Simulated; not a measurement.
# Sr2CuC6Mo, a composed functional +U: a self-consistent calculation at fixed positions

Program: an electronic-structure code (development build), plane waves with its own PAW datasets. The cell is a known structure type with other elements put in, at an estimated volume. It was generated, and needn't be a real material.

## Input

Lengths are in Å, energies in eV and positions fractional. Keys for the starting density, mixing and convergence are left out.

```yaml
crystal:
  lattice:
    - [0.0, 5.403432, 0.0]
    - [5.403432, 0.0, 0.0]
    - [2.701716, 2.701716, -4.187933]
  atoms:
    - { symbol: Sr, position: [0.75, 0.25, 0.5] }
    - { symbol: Sr, position: [0.25, 0.75, 0.5] }
    - { symbol: Cu, position: [0.0, 0.0, 0.0] }
    - { symbol: C, position: [0.276, 0.276, 0.448] }
    - { symbol: C, position: [0.724, 0.724, 0.552] }
    - { symbol: Mo, position: [0.5, 0.5, 0.0] }
    - { symbol: C, position: [0.213, 0.289, 0.0] }
    - { symbol: C, position: [0.289, 0.787, 0.0] }
    - { symbol: C, position: [0.787, 0.711, 0.0] }
    - { symbol: C, position: [0.711, 0.213, 0.0] }
kpoints:
  mp_grid: { grid: [4, 4, 4], shift: [0.0, 0.0, 0.5] }
magnetization:
  spin_polarized: false
scf:
  occupations: { method: fermi_dirac, width: 0.0139 }
  lower_state_search: "off"
hamiltonian:
  pseudopotentials: { kind: paw }
  xc:
    exchange: { pbe: { weight: 1.0, kappa: 1.219, mu: 0.1596 } }
    correlation: lyp
  hubbard:
    projectors: all-electron-ortho-atomic
    sites: [{ species: C, l: p, u_eff: 7.14 }]
basis:
  ecutwfc: 420
```

## Result

- Free energy: -19979.7729 eV per cell, -1997.9773 eV per atom (its zero depends on the PAW datasets)
- Energy extrapolated to zero smearing: -19979.7705 eV per cell
- Valence electrons: 77
- k-points at the start of the run: 12
- Spin: not polarised

Electrons near each atom are the smooth valence density's integral over a sphere (radii in Å: Sr 1.40, Cu 1.40, C 1.06, Mo 1.40). The spheres may overlap, only waves up to 11 Å⁻¹ are summed, and the values aren't ionic charges.

| Atom | Electrons |
|---|---|
| Sr 1 | 8.22 |
| Sr 2 | 8.22 |
| Cu 3 | 19.60 |
| C 4 | 3.72 |
| C 5 | 3.72 |
| Mo 6 | 14.39 |
| C 7 | 3.72 |
| C 8 | 3.72 |
| C 9 | 3.72 |
| C 10 | 3.72 |

Eigenvalues of the Hubbard occupation matrices (for one spin):

- C 4 2p: 0.42 0.59 0.59
- C 5 2p: 0.42 0.59 0.59
- C 7 2p: 0.21 0.65 0.72
- C 8 2p: 0.21 0.65 0.72
- C 9 2p: 0.21 0.65 0.72
- C 10 2p: 0.21 0.65 0.72

Long-wave Fourier components of the smooth valence density, as its integral over the cell times exp(-iG·r), in electrons:

| h k l | d, Å | Re | Im |
|---|---|---|---|
| 0 1 0 | 4.541 | 4.98 | 0.00 |
| 1 0 0 | 4.541 | 4.98 | 0.00 |
| 0 1 1 | 4.541 | 4.98 | 0.00 |
| 1 0 1 | 4.541 | 4.98 | 0.00 |
| 0 0 1 | 4.188 | 19.4 | 0.00 |
| 1 1 1 | 3.821 | 18.8 | 0.00 |
| 1 -1 0 | 3.821 | 18.8 | 0.00 |
| 1 1 0 | 2.823 | 25.5 | 0.00 |
| 1 1 2 | 2.823 | 25.5 | 0.00 |
| 1 -1 1 | 2.823 | 25.5 | 0.00 |
| 1 -1 -1 | 2.823 | 25.5 | 0.00 |
| 0 2 1 | 2.702 | 25.2 | 0.00 |
| 2 0 1 | 2.702 | 25.2 | 0.00 |
| 0 1 2 | 2.480 | 8.70 | 0.00 |

A later search on this cell and these settings reached a state 74 meV per atom lower, so the state above isn't the ground state.
